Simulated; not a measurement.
# CaO3Si, a composed functional: a self-consistent calculation at fixed positions

Program: an electronic-structure code (development build), plane waves with its own PAW datasets. The cell is strained, with displaced atoms. It was generated, and needn't be a real material.

## Input

Lengths are in Å, energies in eV and positions fractional. Keys for the starting density, mixing and convergence are left out.

```yaml
crystal:
  lattice:
    - [3.603339, 0.014598, -0.008765]
    - [0.014598, 3.634843, 0.010202]
    - [-0.008765, 0.010202, 3.611452]
  atoms:
    - { symbol: Ca, position: [0.51093, 0.525701, 0.510305] }
    - { symbol: O, position: [0.493867, 0.012115, 0.010861] }
    - { symbol: O, position: [0.992254, 0.505433, 0.002782] }
    - { symbol: O, position: [0.978561, 0.988632, 0.510983] }
    - { symbol: Si, position: [0.00482, 0.011895, 0.00615] }
kpoints:
  mp_grid: { grid: [3, 3, 3], shift: [0, 0, 0] }
magnetization:
  spin_polarized: false
scf:
  occupations: { method: fermi_dirac, width: 0.0356 }
hamiltonian:
  pseudopotentials: { kind: paw }
  xc: { preset: r2scan0, exx: 0.376 }
basis:
  ecutwfc: 500
```

## Result

The hybrid ran on the mesh above. Its free energy and density were then corrected to a 5×5×5 mesh, by adding the change that an r2SCAN run showed between the two meshes.

- Free energy: -4171.9275 eV per cell, -834.3855 eV per atom (its zero depends on the PAW datasets)
- Valence electrons: 32
- k-points at the start of the run: 14
- Spin: not polarised

Electrons near each atom are the smooth valence density's integral over a sphere (radii in Å: Ca 1.40, O 0.95, Si 1.40). The spheres may overlap, only waves up to 11 Å⁻¹ are summed, and the values aren't ionic charges.

| Atom | Electrons |
|---|---|
| Ca 1 | 8.50 |
| O 2 | 5.95 |
| O 3 | 5.94 |
| O 4 | 5.95 |
| Si 5 | 5.89 |

Long-wave Fourier components of the smooth valence density, as the integral over the cell of the density times exp(-iG·r), in electrons:

| h k l | d, Å | Re | Im |
|---|---|---|---|
| 0 1 0 | 3.635 | -0.01 | 1.09 |
| 0 0 1 | 3.611 | -0.06 | 0.29 |
| 1 0 0 | 3.603 | -0.10 | 1.13 |
| 1 1 0 | 2.569 | 0.98 | -0.26 |
| 0 1 1 | 2.569 | 1.03 | -1.54 |
| 1 0 -1 | 2.557 | 1.27 | -1.04 |
| 0 1 -1 | 2.555 | 1.19 | -1.04 |
| 1 -1 0 | 2.549 | 1.18 | -0.09 |
| 1 0 1 | 2.545 | 1.12 | -0.71 |
| 1 1 1 | 2.094 | -13.4 | 0.98 |
| 1 1 -1 | 2.093 | -13.4 | -0.52 |
| 1 -1 -1 | 2.090 | -13.4 | -1.96 |
| 1 -1 1 | 2.075 | -13.4 | -0.45 |
| 0 2 0 | 1.817 | 10.7 | -1.15 |

This state isn't known to be the ground state.
